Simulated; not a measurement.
# SnPd2Y, BLYP: a self-consistent calculation at fixed positions

Program: an electronic-structure code (development build), plane waves with its own PAW datasets. The cell is a known structure type with other elements put in, then strained and with its atoms displaced. It was generated, and needn't be a real material.

## Input

Lengths are in Å, energies in eV and positions fractional. Keys for the starting density, mixing and convergence are left out.

```yaml
crystal:
  lattice:
    - [-0.0473, 3.391067, 3.358454]
    - [3.396426, -0.038922, 3.350077]
    - [3.378067, 3.364329, -0.020562]
  atoms:
    - { symbol: Sn, position: [0.484339, 0.510547, 0.525317] }
    - { symbol: Pd, position: [0.23664, 0.243567, 0.262137] }
    - { symbol: Pd, position: [0.727797, 0.765591, 0.760542] }
    - { symbol: "Y", position: [0.971439, 0.000393, 0.023296] }
kpoints:
  mp_grid: { grid: [5, 5, 5], shift: [0.0, 0.5, 0.5] }
magnetization:
  spin_polarized: false
scf:
  occupations: { method: fermi_dirac }
hamiltonian:
  pseudopotentials: { kind: paw }
  xc: blyp
basis:
  ecutwfc: 420
```

## Result

- Free energy: -23880.1105 eV per cell, -5970.0276 eV per atom (its zero depends on the PAW datasets)
- Energy extrapolated to zero smearing: -23880.0761 eV per cell
- Valence electrons: 61
- k-points at the start of the run: 63
- Spin: not polarised

Electrons near each atom are the smooth valence density's integral over a sphere (radii in Å: Sn 1.40, Pd 1.40, Y 1.40). The spheres may overlap, only waves up to 11 Å⁻¹ are summed, and the values aren't ionic charges.

| Atom | Electrons |
|---|---|
| Sn 1 | 12.34 |
| Pd 2 | 17.36 |
| Pd 3 | 17.36 |
| Y 4 | 8.98 |

Long-wave Fourier components of the smooth valence density, as the integral over the cell of the density times exp(-iG·r), in electrons:

| h k l | d, Å | Re | Im |
|---|---|---|---|
| 1 0 0 | 3.946 | -3.95 | 0.16 |
| 0 1 0 | 3.934 | -1.16 | 0.59 |
| 0 0 1 | 3.906 | -3.20 | 0.58 |
| 1 1 1 | 3.874 | -4.04 | 1.44 |
| 0 1 1 | 3.410 | -10.7 | -0.37 |
| 1 0 1 | 3.397 | -10.6 | -1.39 |
| 1 1 0 | 3.364 | -10.5 | -0.77 |
| 1 -1 0 | 2.430 | 29.3 | 4.46 |
| 1 0 -1 | 2.405 | 28.6 | 6.34 |
| 0 1 -1 | 2.395 | 29.0 | 1.95 |
| 2 1 1 | 2.386 | 28.8 | 2.93 |
| 1 2 1 | 2.385 | 28.8 | -1.45 |
| 1 1 2 | 2.384 | 28.7 | -3.37 |
| 1 -1 -1 | 2.068 | -0.88 | -0.45 |

This state isn't known to be the ground state.
